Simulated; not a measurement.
# SeCr, PBE: a self-consistent calculation at fixed positions

Program: an electronic-structure code (development build), plane waves with its own PAW datasets. The system is an isolated atom, molecule or cluster in a periodic box.

## Input

Lengths are in Å, energies in eV and positions fractional. Keys for the starting density, mixing and convergence are left out.

```yaml
crystal:
  lattice:
    - [10.253239, 0.0, 0.0]
    - [0.0, 6.839788, 0.0]
    - [0.0, 0.0, 10.296622]
  atoms:
    - { symbol: Se, position: [0.388449, 0.869272, 0.90227] }
    - { symbol: Cr, position: [0.442838, 0.764492, 0.625796] }
kpoints:
  mp_grid: { grid: [1, 1, 1], shift: [0.0, 0.0, 0.0] }
magnetization:
  spin_polarized: false
scf:
  occupations: { method: fermi_dirac }
  lower_state_search: "off"
hamiltonian:
  pseudopotentials: { kind: paw }
  xc: pbe
basis:
  ecutwfc: 420
```

## Result

- Free energy: -8838.3355 eV per cell, -4419.1677 eV per atom (its zero depends on the PAW datasets)
- Energy extrapolated to zero smearing: -8838.0288 eV per cell
- Valence electrons: 30
- k-points at the start of the run: 1
- Spin: not polarised

Electrons near each atom are the smooth valence density's integral over a sphere (radii in Å: Se 1.40, Cr 1.40). The spheres may overlap, only waves up to 11 Å⁻¹ are summed, and the values aren't ionic charges.

| Atom | Electrons |
|---|---|
| Se 1 | 14.58 |
| Cr 2 | 12.55 |

Long-wave Fourier components of the smooth valence density, as its integral over the cell times exp(-iG·r), in electrons:

| h k l | d, Å | Re | Im |
|---|---|---|---|
| 0 0 1 | 10.297 | 3.61 | 18.5 |
| 1 0 0 | 10.253 | -24.2 | -14.7 |
| 1 0 1 | 7.265 | 7.67 | -19.9 |
| 1 0 -1 | 7.265 | -9.92 | 10.4 |
| 0 1 0 | 6.840 | 11.3 | 23.2 |
| 0 1 1 | 5.697 | -7.56 | 6.62 |
| 0 1 -1 | 5.697 | 21.7 | -6.25 |
| 1 1 0 | 5.690 | 2.46 | -25.8 |
| 1 -1 0 | 5.690 | -19.4 | 12.5 |
| 0 0 2 | 5.148 | 4.23 | 1.31 |
| 2 0 0 | 5.127 | 11.1 | 21.3 |
| 1 1 1 | 4.980 | 13.3 | -1.53 |
| 1 1 -1 | 4.980 | -18.6 | -5.15 |
| 1 -1 1 | 4.980 | -16.0 | -17.4 |

This state isn't known to be the ground state.
